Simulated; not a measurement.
# SnSmLi2S4, r2SCAN: a self-consistent calculation at fixed positions

Program: an electronic-structure code (development build), plane waves with its own PAW datasets. The cell is a known structure type with other elements put in, at an estimated volume. It was generated, and needn't be a real material.

## Input

Lengths are in Å, energies in eV and positions fractional. Keys for the starting density, mixing and convergence are left out.

```yaml
crystal:
  lattice:
    - [-3.33668182, 3.33668182, 3.96753881]
    - [3.33668182, -3.33668182, 3.96753881]
    - [3.33668182, 3.33668182, -3.96753881]
  atoms:
    - { symbol: Sn, position: [0.0, 0.0, 0.0] }
    - { symbol: Sm, position: [0.5, 0.5, 0.0] }
    - { symbol: Li, position: [0.25, 0.75, 0.5] }
    - { symbol: Li, position: [0.75, 0.25, 0.5] }
    - { symbol: S, position: [0.03526, 0.03526, 0.4132] }
    - { symbol: S, position: [0.96474, 0.37794, 0.0] }
    - { symbol: S, position: [0.62206, 0.62206, 0.5868] }
    - { symbol: S, position: [0.37794, 0.96474, 0.0] }
kpoints:
  mp_grid: { grid: [4, 4, 4], shift: [0.5, 0.5, 0.5] }
magnetization:
  spin_polarized: true
scf:
  occupations: { method: fermi_dirac }
hamiltonian:
  pseudopotentials: { kind: paw }
  xc: r2scan
basis:
  ecutwfc: 500
```

## Result

- Free energy: -18341.5512 eV per cell, -2292.6939 eV per atom (its zero depends on the PAW datasets)
- Energy extrapolated to zero smearing: -18341.5183 eV per cell
- Valence electrons: 60
- k-points at the start of the run: 11
- Spin: collinear
- Total spin moment of the cell: about 6.0 μB

Electrons near each atom are the smooth valence density's integral over a sphere (radii in Å: Sn 1.40, Sm 1.40, Li 1.40, S 1.32). The spheres may overlap, only waves up to 11 Å⁻¹ are summed, and the values aren't ionic charges. The spin moments are the program's own, from other spheres that don't overlap.

| Atom | Electrons | Spin moment, μB |
|---|---|---|
| Sn 1 | 12.44 | 0.01 |
| Sm 2 | 13.68 | 5.82 |
| Li 3 | 2.78 | 0.00 |
| Li 4 | 2.78 | 0.00 |
| S 5 | 5.41 | -0.01 |
| S 6 | 5.41 | -0.01 |
| S 7 | 5.41 | -0.01 |
| S 8 | 5.41 | -0.01 |

Long-wave Fourier components of the smooth valence density, as its integral over the cell times exp(-iG·r), in electrons:

| h k l | d, Å | Re | Im |
|---|---|---|---|
| 1 0 -1 | 5.107 | 1.04 | 0.00 |
| 0 1 0 | 5.107 | 1.04 | 0.00 |
| 0 1 -1 | 5.107 | 1.04 | 0.00 |
| 1 0 0 | 5.107 | 1.04 | 0.00 |
| 0 0 1 | 4.719 | 19.4 | 0.00 |
| 1 -1 0 | 4.719 | 19.4 | 0.00 |
| 1 1 -1 | 3.967 | 7.96 | 0.00 |
| 1 -1 1 | 3.337 | 11.5 | 0.00 |
| 1 -1 -1 | 3.337 | 11.5 | 0.00 |
| 0 2 -1 | 3.037 | 20.4 | 8.55 |
| 1 1 0 | 3.037 | 20.4 | -8.55 |
| 1 1 -2 | 3.037 | 20.4 | -8.55 |
| 2 0 -1 | 3.037 | 20.4 | 8.55 |
| 0 1 1 | 2.793 | -1.68 | -4.23 |

This state isn't known to be the ground state. An open f shell has many self-consistent states, and a run often ends in a higher one.
